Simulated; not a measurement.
# Ga3Mg3Ce3, PBE: a self-consistent calculation at fixed positions

Program: an electronic-structure code (development build), plane waves with its own PAW datasets. The cell is strained, with displaced atoms. It was generated, and needn't be a real material.

## Input

Lengths are in Å, energies in eV and positions fractional. Keys for the starting density, mixing and convergence are left out.

```yaml
crystal:
  lattice:
    - [3.859471, 6.690441, -0.062532]
    - [-3.904468, 6.71642, -0.148674]
    - [0.05205, -0.073679, 4.67709]
  atoms:
    - { symbol: Ga, position: [0.963863, 0.026677, 0.986697] }
    - { symbol: Ga, position: [0.362664, 0.32431, 0.558846] }
    - { symbol: Ga, position: [0.688834, 0.613533, 0.513869] }
    - { symbol: Mg, position: [0.76426, 0.256104, 0.498783] }
    - { symbol: Mg, position: [0.22024, 0.005417, 0.556492] }
    - { symbol: Mg, position: [0.952696, 0.762041, 0.440866] }
    - { symbol: Ce, position: [0.43985, 0.563023, 0.979518] }
    - { symbol: Ce, position: [0.597614, 0.025818, 0.999621] }
    - { symbol: Ce, position: [0.006307, 0.423577, 0.034936] }
kpoints:
  mp_grid: { grid: [3, 3, 4], shift: [0.5, 0.0, 0.5] }
magnetization:
  spin_polarized: false
scf:
  occupations: { method: fermi_dirac }
  lower_state_search: "off"
hamiltonian:
  pseudopotentials: { kind: paw }
  xc: pbe
basis:
  ecutwfc: 420
```

## Result

- Free energy: -36849.0579 eV per cell, -4094.3398 eV per atom (its zero depends on the PAW datasets)
- Energy extrapolated to zero smearing: -36848.6261 eV per cell
- Valence electrons: 105
- k-points at the start of the run: 18
- Spin: not polarised

Electrons near each atom are the smooth valence density's integral over a sphere (radii in Å: Ga 1.40, Mg 1.40, Ce 1.40). The spheres may overlap, only waves up to 11 Å⁻¹ are summed, and the values aren't ionic charges.

| Atom | Electrons |
|---|---|
| Ga 1 | 11.99 |
| Ga 2 | 12.00 |
| Ga 3 | 12.03 |
| Mg 4 | 9.03 |
| Mg 5 | 8.82 |
| Mg 6 | 8.88 |
| Ce 7 | 9.28 |
| Ce 8 | 9.31 |
| Ce 9 | 9.28 |

Long-wave Fourier components of the smooth valence density, as its integral over the cell times exp(-iG·r), in electrons:

| h k l | d, Å | Re | Im |
|---|---|---|---|
| 0 1 0 | 6.735 | -1.20 | -7.53 |
| 1 1 0 | 6.701 | 5.89 | 1.63 |
| 1 0 0 | 6.699 | 3.36 | 9.17 |
| 0 0 1 | 4.675 | -11.3 | 5.03 |
| 0 1 -1 | 3.905 | 4.68 | -2.08 |
| 1 1 -1 | 3.892 | 3.82 | 2.13 |
| 1 2 0 | 3.882 | 15.6 | -0.33 |
| 1 -1 0 | 3.881 | 18.8 | -7.25 |
| 2 1 0 | 3.861 | 9.58 | 1.05 |
| 1 0 1 | 3.840 | 11.8 | -7.89 |
| 1 0 -1 | 3.828 | 0.48 | 4.84 |
| 0 1 1 | 3.779 | 14.3 | 0.98 |
| 1 1 1 | 3.779 | 8.28 | 6.50 |
| 0 2 0 | 3.368 | 9.48 | -4.99 |

This state isn't known to be the ground state.
